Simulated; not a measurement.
# Re4, a composed functional: a self-consistent calculation at fixed positions

Program: an electronic-structure code (development build), plane waves with its own PAW datasets. The cell is strained, with displaced atoms. It was generated, and needn't be a real material.

## Input

Lengths are in Å, energies in eV and positions fractional. Keys for the starting density, mixing and convergence are left out.

```yaml
crystal:
  lattice:
    - [4.058637, 2.307654, -0.008534]
    - [-1.357741, 2.316075, -0.012087]
    - [2.711029, -0.024887, 4.310843]
  atoms:
    - { symbol: Re, position: [0.037143, 0.614442, 0.249496] }
    - { symbol: Re, position: [0.54643, 0.149906, 0.230292] }
    - { symbol: Re, position: [0.432755, 0.883346, 0.757424] }
    - { symbol: Re, position: [0.958869, 0.417439, 0.757293] }
kpoints:
  mp_grid: { grid: [3, 4, 3], shift: [0, 0, 0] }
magnetization:
  spin_polarized: false
scf:
  occupations: { method: fermi_dirac }
hamiltonian:
  pseudopotentials: { kind: paw }
  xc: { preset: r2scan0, exx: 0.054 }
basis:
  ecutwfc: 500
```

## Result

The hybrid ran on the mesh above. Its free energy and density were then corrected to a 5×7×4 mesh, by adding the change that an r2SCAN run showed between the two meshes.

- Free energy: -43518.8759 eV per cell, -10879.7190 eV per atom (its zero depends on the PAW datasets)
- Valence electrons: 60
- k-points at the start of the run: 19
- Spin: not polarised

Electrons near each atom are the smooth valence density's integral over a sphere (radii in Å: Re 1.40). The spheres may overlap, only waves up to 11 Å⁻¹ are summed, and the values aren't ionic charges.

| Atom | Electrons |
|---|---|
| Re 1 | 14.33 |
| Re 2 | 14.33 |
| Re 3 | 14.33 |
| Re 4 | 14.38 |

Long-wave Fourier components of the smooth valence density, as its integral over the cell times exp(-iG·r), in electrons:

| h k l | d, Å | Re | Im |
|---|---|---|---|
| 0 0 1 | 4.309 | 2.46 | 0.06 |
| 1 0 0 | 4.111 | 0.76 | -1.06 |
| 1 0 1 | 4.098 | 1.03 | 0.64 |
| 0 1 -1 | 2.570 | 2.66 | -0.93 |
| 0 1 0 | 2.556 | -1.99 | 0.17 |
| 1 0 -1 | 2.451 | -2.10 | -0.03 |
| 1 0 2 | 2.442 | -0.10 | 2.19 |
| 1 -1 1 | 2.341 | -10.8 | -1.74 |
| 2 0 1 | 2.334 | -12.2 | -1.20 |
| 1 1 0 | 2.314 | -11.8 | 0.84 |
| 0 0 2 | 2.155 | -20.5 | -0.34 |
| 1 -1 2 | 2.062 | 16.1 | 2.47 |
| 2 0 0 | 2.056 | 15.5 | 1.14 |
| 1 -1 0 | 2.052 | -17.1 | -2.41 |

This state isn't known to be the ground state.
